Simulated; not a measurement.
# F12Ag2Pd2, PBE: a self-consistent calculation at fixed positions

Program: an electronic-structure code (development build), plane waves with its own PAW datasets. The cell is strained, with displaced atoms. It was generated, and needn't be a real material.

## Input

Lengths are in Å, energies in eV and positions fractional. Keys for the starting density, mixing and convergence are left out.

```yaml
crystal:
  lattice:
    - [2.406548, 4.612536, 0.010355]
    - [-5.085286, 0.040288, -0.051648]
    - [-2.184989, -1.369457, 9.768354]
  atoms:
    - { symbol: F, position: [0.357637, 0.943813, 0.134174] }
    - { symbol: F, position: [0.637484, 0.057473, 0.863722] }
    - { symbol: F, position: [0.029099, 0.478934, 0.361615] }
    - { symbol: F, position: [0.969134, 0.507031, 0.633492] }
    - { symbol: Ag, position: [0.493562, 0.508837, 0.496172] }
    - { symbol: F, position: [0.766156, 0.881627, 0.365803] }
    - { symbol: F, position: [0.252028, 0.13653, 0.636244] }
    - { symbol: Ag, position: [0.993258, 0.989714, 0.002856] }
    - { symbol: F, position: [0.42157, 0.177388, 0.36282] }
    - { symbol: F, position: [0.569326, 0.823675, 0.629654] }
    - { symbol: F, position: [0.972049, 0.259374, 0.135238] }
    - { symbol: F, position: [0.015409, 0.739294, 0.86783] }
    - { symbol: F, position: [0.655676, 0.544476, 0.139464] }
    - { symbol: F, position: [0.358358, 0.463246, 0.863384] }
    - { symbol: Pd, position: [0.698594, 0.21504, 0.245666] }
    - { symbol: Pd, position: [0.301212, 0.785503, 0.746347] }
kpoints:
  mp_grid: { grid: [4, 4, 2], shift: [0.5, 0.5, 0.0] }
magnetization:
  spin_polarized: false
scf:
  occupations: { method: fermi_dirac }
  lower_state_search: "off"
hamiltonian:
  pseudopotentials: { kind: paw }
  xc: pbe
basis:
  ecutwfc: 420
```

## Result

- Free energy: -38813.4091 eV per cell, -2425.8381 eV per atom (its zero depends on the PAW datasets)
- Energy extrapolated to zero smearing: -38813.2476 eV per cell
- Valence electrons: 158
- k-points at the start of the run: 16
- Spin: not polarised

Electrons near each atom are the smooth valence density's integral over a sphere (radii in Å: F 0.96, Ag 1.40, Pd 1.40). The spheres may overlap, only waves up to 11 Å⁻¹ are summed, and the values aren't ionic charges.

| Atom | Electrons |
|---|---|
| F 1 | 6.65 |
| F 2 | 6.63 |
| F 3 | 6.63 |
| F 4 | 6.61 |
| Ag 5 | 17.76 |
| F 6 | 6.63 |
| F 7 | 6.64 |
| Ag 8 | 17.81 |
| F 9 | 6.63 |
| F 10 | 6.65 |
| F 11 | 6.67 |
| F 12 | 6.63 |
| F 13 | 6.66 |
| F 14 | 6.63 |
| Pd 15 | 17.88 |
| Pd 16 | 17.66 |

Long-wave Fourier components of the smooth valence density, as its integral over the cell times exp(-iG·r), in electrons:

| h k l | d, Å | Re | Im |
|---|---|---|---|
| 0 0 1 | 9.786 | -0.09 | -1.15 |
| 0 0 2 | 4.893 | -7.57 | -1.28 |
| 1 0 0 | 4.584 | -10.3 | 0.43 |
| 0 1 0 | 4.494 | 6.71 | 1.00 |
| 1 0 -1 | 4.400 | -4.21 | 3.22 |
| 1 -1 -1 | 4.308 | 4.04 | -2.14 |
| 0 1 1 | 4.287 | -4.77 | 0.00 |
| 1 -1 0 | 4.250 | -3.66 | 1.00 |
| 1 0 1 | 3.940 | 56.5 | 1.22 |
| 0 1 -1 | 3.907 | 58.7 | 0.34 |
| 1 -1 -2 | 3.694 | 55.2 | -1.01 |
| 1 0 -2 | 3.613 | 10.5 | 0.54 |
| 1 -1 1 | 3.587 | -5.17 | -3.12 |
| 0 1 2 | 3.531 | -6.57 | 1.51 |

This state isn't known to be the ground state.
